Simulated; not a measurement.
# Rb2Sn2Sb2, r2SCAN: a self-consistent calculation at fixed positions

Program: an electronic-structure code (development build), plane waves with its own PAW datasets. The cell is a known structure type with other elements put in, at an estimated volume, with no exact symmetry. It was generated, and needn't be a real material.

## Input

Lengths are in Å, energies in eV and positions fractional. Keys for the starting density, mixing and convergence are left out.

```yaml
crystal:
  lattice:
    - [2.23411871, 3.83151754, -0.04447199]
    - [-2.26850228, 3.85136829, -0.00475453]
    - [-0.11998204, -0.08585673, 13.49989157]
  atoms:
    - { symbol: Rb, position: [0.19057, 0.420257, 0.682678] }
    - { symbol: Rb, position: [0.645841, 0.66354, 0.225806] }
    - { symbol: Sn, position: [0.981332, 0.054571, 0.998412] }
    - { symbol: Sn, position: [0.044601, 0.017201, 0.519639] }
    - { symbol: Sb, position: [0.359713, 0.316187, 0.37028] }
    - { symbol: Sb, position: [0.719663, 0.557746, 0.911947] }
kpoints:
  mp_grid: { grid: [5, 5, 2], shift: [0.0, 0.0, 0.5] }
magnetization:
  spin_polarized: false
scf:
  occupations: { method: fermi_dirac }
  lower_state_search: "off"
hamiltonian:
  pseudopotentials: { kind: paw }
  xc: r2scan
basis:
  ecutwfc: 500
```

## Result

- Free energy: -31629.9124 eV per cell, -5271.6521 eV per atom (its zero depends on the PAW datasets)
- Energy extrapolated to zero smearing: -31629.8825 eV per cell
- Valence electrons: 76
- k-points at the start of the run: 25
- Spin: not polarised

Electrons near each atom are the smooth valence density's integral over a sphere (radii in Å: Rb 1.40, Sn 1.40, Sb 1.40). The spheres may overlap, only waves up to 11 Å⁻¹ are summed, and the values aren't ionic charges.

| Atom | Electrons |
|---|---|
| Rb 1 | 7.50 |
| Rb 2 | 7.51 |
| Sn 3 | 12.45 |
| Sn 4 | 12.10 |
| Sb 5 | 13.05 |
| Sb 6 | 13.38 |

Long-wave Fourier components of the smooth valence density, as its integral over the cell times exp(-iG·r), in electrons:

| h k l | d, Å | Re | Im |
|---|---|---|---|
| 0 0 1 | 13.498 | 0.32 | -1.82 |
| 0 0 2 | 6.749 | 17.5 | 14.8 |
| 0 0 3 | 4.499 | 11.6 | 11.8 |
| 0 1 0 | 3.900 | -2.89 | -8.22 |
| 1 0 0 | 3.869 | 9.08 | -0.07 |
| 1 1 0 | 3.841 | 5.95 | -8.44 |
| 0 1 1 | 3.755 | -6.36 | 6.94 |
| 1 0 -1 | 3.741 | 4.38 | 10.8 |
| 0 1 -1 | 3.737 | -2.39 | 11.7 |
| 1 1 -1 | 3.707 | -1.19 | -17.6 |
| 1 0 1 | 3.698 | -0.37 | 30.4 |
| 1 1 1 | 3.682 | 8.37 | -13.9 |
| 0 1 2 | 3.389 | 23.5 | -14.6 |
| 1 0 -2 | 3.389 | 22.4 | 13.1 |

This state isn't known to be the ground state.
